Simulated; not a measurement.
# CeSi2Cr2C, PBE: a self-consistent calculation at fixed positions

Program: an electronic-structure code (development build), plane waves with its own PAW datasets. The cell is strained, with displaced atoms. It was generated, and needn't be a real material.

## Input

Lengths are in Å, energies in eV and positions fractional. Keys for the starting density, mixing and convergence are left out.

```yaml
crystal:
  lattice:
    - [4.02763, 0.056585, -0.02847]
    - [0.056585, 3.747566, -0.136293]
    - [-0.037498, -0.179518, 5.297291]
  atoms:
    - { symbol: Ce, position: [0.995108, 0.020882, 0.007997] }
    - { symbol: Si, position: [0.556413, 0.492277, 0.219633] }
    - { symbol: Si, position: [0.481025, 0.513463, 0.775831] }
    - { symbol: Cr, position: [0.999447, 0.49192, 0.493726] }
    - { symbol: Cr, position: [0.463053, 0.012145, 0.535396] }
    - { symbol: C, position: [0.982379, 0.005606, 0.523163] }
kpoints:
  mp_grid: { grid: [5, 5, 4], shift: [0.5, 0.0, 0.5] }
magnetization:
  spin_polarized: false
scf:
  occupations: { method: fermi_dirac }
  lower_state_search: "off"
hamiltonian:
  pseudopotentials: { kind: paw }
  xc: pbe
basis:
  ecutwfc: 420
```

## Result

- Free energy: -14855.3740 eV per cell, -2475.8957 eV per atom (its zero depends on the PAW datasets)
- Energy extrapolated to zero smearing: -14855.2750 eV per cell
- Valence electrons: 52
- k-points at the start of the run: 50
- Spin: not polarised

Electrons near each atom are the smooth valence density's integral over a sphere (radii in Å: Ce 1.40, Si 1.40, Cr 1.40, C 1.06). The spheres may overlap, only waves up to 11 Å⁻¹ are summed, and the values aren't ionic charges.

| Atom | Electrons |
|---|---|
| Ce 1 | 9.55 |
| Si 2 | 3.80 |
| Si 3 | 3.97 |
| Cr 4 | 14.45 |
| Cr 5 | 14.29 |
| C 6 | 4.07 |

Long-wave Fourier components of the smooth valence density, as its integral over the cell times exp(-iG·r), in electrons:

| h k l | d, Å | Re | Im |
|---|---|---|---|
| 0 0 1 | 5.287 | -17.8 | 2.28 |
| 1 0 0 | 4.026 | 6.23 | -1.51 |
| 0 1 0 | 3.740 | 5.51 | -2.26 |
| 1 0 -1 | 3.223 | 0.59 | 4.71 |
| 1 0 1 | 3.184 | 2.76 | -0.37 |
| 0 1 -1 | 3.159 | 2.36 | -2.01 |
| 0 1 1 | 2.957 | 1.96 | 3.24 |
| 1 1 0 | 2.780 | -9.98 | -2.38 |
| 1 -1 0 | 2.702 | -9.89 | -1.53 |
| 0 0 2 | 2.643 | 20.4 | -4.02 |
| 1 1 -1 | 2.524 | 17.7 | 2.57 |
| 1 -1 1 | 2.448 | 17.0 | 1.00 |
| 1 1 1 | 2.401 | 16.6 | -0.06 |
| 1 -1 -1 | 2.366 | 15.7 | 3.27 |

This state isn't known to be the ground state.
